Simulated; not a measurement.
# Sc4Ir6Si4, a composed functional: a self-consistent calculation at fixed positions

Program: an electronic-structure code (development build), plane waves with its own PAW datasets. The cell is a known structure type with other elements put in, at an estimated volume. It was generated, and needn't be a real material.

## Input

Lengths are in Å, energies in eV and positions fractional. Keys for the starting density, mixing and convergence are left out.

```yaml
crystal:
  lattice:
    - [6.283544, 0.0, 0.0]
    - [0.0, 8.591079, 0.0]
    - [0.0, 0.0, 3.990953]
  atoms:
    - { symbol: Sc, position: [0.391, 0.16984, 0.0] }
    - { symbol: Sc, position: [0.609, 0.83016, 0.0] }
    - { symbol: Sc, position: [0.891, 0.33016, 0.0] }
    - { symbol: Sc, position: [0.109, 0.66984, 0.0] }
    - { symbol: Ir, position: [0.19141, 0.41333, 0.5] }
    - { symbol: Ir, position: [0.80859, 0.58667, 0.5] }
    - { symbol: Ir, position: [0.69141, 0.08667, 0.5] }
    - { symbol: Ir, position: [0.30859, 0.91333, 0.5] }
    - { symbol: Ir, position: [0.0, 0.0, 0.0] }
    - { symbol: Ir, position: [0.5, 0.5, 0.0] }
    - { symbol: Si, position: [0.0753, 0.1501, 0.5] }
    - { symbol: Si, position: [0.9247, 0.8499, 0.5] }
    - { symbol: Si, position: [0.5753, 0.3499, 0.5] }
    - { symbol: Si, position: [0.4247, 0.6501, 0.5] }
kpoints:
  mp_grid: { grid: [3, 2, 5], shift: [0.5, 0.5, 0.0] }
magnetization:
  spin_polarized: false
scf:
  occupations: { method: fermi_dirac }
  lower_state_search: "off"
hamiltonian:
  pseudopotentials: { kind: paw }
  xc:
    exchange: { pbe: { weight: 1.0, kappa: 0.644, mu: 0.1309 } }
    correlation: pbesol
basis:
  ecutwfc: 420
```

## Result

- Free energy: -81806.3958 eV per cell, -5843.3140 eV per atom (its zero depends on the PAW datasets)
- Energy extrapolated to zero smearing: -81806.2117 eV per cell
- Valence electrons: 162
- k-points at the start of the run: 6
- Spin: not polarised

Electrons near each atom are the smooth valence density's integral over a sphere (radii in Å: Sc 1.40, Ir 1.40, Si 1.40). The spheres may overlap, only waves up to 11 Å⁻¹ are summed, and the values aren't ionic charges.

| Atom | Electrons |
|---|---|
| Sc 1 | 9.71 |
| Sc 2 | 9.71 |
| Sc 3 | 9.71 |
| Sc 4 | 9.71 |
| Ir 5 | 16.17 |
| Ir 6 | 16.17 |
| Ir 7 | 16.17 |
| Ir 8 | 16.17 |
| Ir 9 | 16.34 |
| Ir 10 | 16.34 |
| Si 11 | 4.15 |
| Si 12 | 4.15 |
| Si 13 | 4.15 |
| Si 14 | 4.15 |

Long-wave Fourier components of the smooth valence density, as its integral over the cell times exp(-iG·r), in electrons:

| h k l | d, Å | Re | Im |
|---|---|---|---|
| 1 1 0 | 5.072 | 2.90 | 0.00 |
| 1 -1 0 | 5.072 | 2.90 | 0.00 |
| 0 2 0 | 4.295 | 29.8 | 0.00 |
| 0 0 1 | 3.991 | -1.56 | 0.00 |
| 1 2 0 | 3.546 | 20.0 | 0.00 |
| 1 -2 0 | 3.546 | -20.0 | 0.00 |
| 2 0 0 | 3.142 | -1.95 | 0.00 |
| 1 1 1 | 3.136 | 21.3 | 0.00 |
| 1 1 -1 | 3.136 | 21.3 | 0.00 |
| 1 -1 1 | 3.136 | 21.3 | 0.00 |
| 1 -1 -1 | 3.136 | 21.3 | 0.00 |
| 2 1 0 | 2.951 | 4.90 | 0.00 |
| 2 -1 0 | 2.951 | -4.90 | 0.00 |
| 0 2 1 | 2.924 | -10.3 | 0.00 |

This state isn't known to be the ground state.
